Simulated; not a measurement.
# Nb2S2C, LDA with spin-orbit coupling: a self-consistent calculation at fixed positions

Program: an electronic-structure code (development build), plane waves with its own PAW datasets. The cell is strained, with displaced atoms. It was generated, and needn't be a real material.

## Input

Lengths are in Å, energies in eV and positions fractional. Keys for the starting density, mixing and convergence are left out.

```yaml
crystal:
  lattice:
    - [1.660046, 2.889362, 0.00794]
    - [-1.674616, 2.897774, 0.004453]
    - [0.013897, -1.910496, 8.623735]
  atoms:
    - { symbol: Nb, position: [0.37217, 0.372515, 0.134836], spin: 1, spin_axis: [0.00157, -0.21629, 0.97633] }
    - { symbol: Nb, position: [0.704444, 0.60691, 0.888103], spin: 1, spin_axis: [0.00157, -0.21629, 0.97633] }
    - { symbol: S, position: [0.223421, 0.141347, 0.717073] }
    - { symbol: S, position: [0.7055, 0.748501, 0.302473] }
    - { symbol: C, position: [0.984974, 0.994837, 0.999009] }
kpoints:
  mp_grid: { grid: [6, 6, 2], shift: [0.5, 0.5, 0.5] }
magnetization:
  noncollinear: true
  spin_orbit: true
scf:
  occupations: { method: cold, width: 0.1275 }
hamiltonian:
  pseudopotentials: { kind: paw_fr }
  xc: lda
basis:
  ecutwfc: 420
```

## Result

- Free energy: -10872.1166 eV per cell, -2174.4233 eV per atom (its zero depends on the PAW datasets)
- Energy extrapolated to zero smearing: -10872.1166 eV per cell
- Valence electrons: 42
- k-points at the start of the run: 72
- Spin: spinor wavefunctions, with every site's spin moment under 0.01 μB

Electrons near each atom are the smooth valence density's integral over a sphere (radii in Å: Nb 1.40, S 1.32, C 1.06). The spheres may overlap, only waves up to 11 Å⁻¹ are summed, and the values aren't ionic charges.

| Atom | Electrons |
|---|---|
| Nb 1 | 11.80 |
| Nb 2 | 12.09 |
| S 3 | 5.55 |
| S 4 | 5.53 |
| C 5 | 4.12 |

Long-wave Fourier components of the smooth valence density, as its integral over the cell times exp(-iG·r), in electrons:

| h k l | d, Å | Re | Im |
|---|---|---|---|
| 0 0 1 | 8.628 | 17.7 | -1.01 |
| 0 0 2 | 4.314 | -3.27 | 0.84 |
| 0 1 0 | 2.878 | -5.77 | 0.01 |
| 0 0 3 | 2.876 | -2.99 | 1.35 |
| 1 1 -1 | 2.874 | -8.50 | 1.38 |
| 1 0 0 | 2.866 | -4.25 | 1.74 |
| 1 1 0 | 2.826 | -4.23 | -1.74 |
| 0 1 -1 | 2.826 | -2.83 | -1.91 |
| 1 0 -1 | 2.812 | 1.05 | -1.58 |
| 0 1 1 | 2.643 | -6.26 | 1.15 |
| 1 0 1 | 2.637 | -4.60 | 4.35 |
| 1 1 -2 | 2.637 | -6.28 | 3.21 |
| 1 1 1 | 2.530 | 9.18 | -0.36 |
| 0 1 -2 | 2.527 | 9.51 | 1.81 |

This state isn't known to be the ground state.
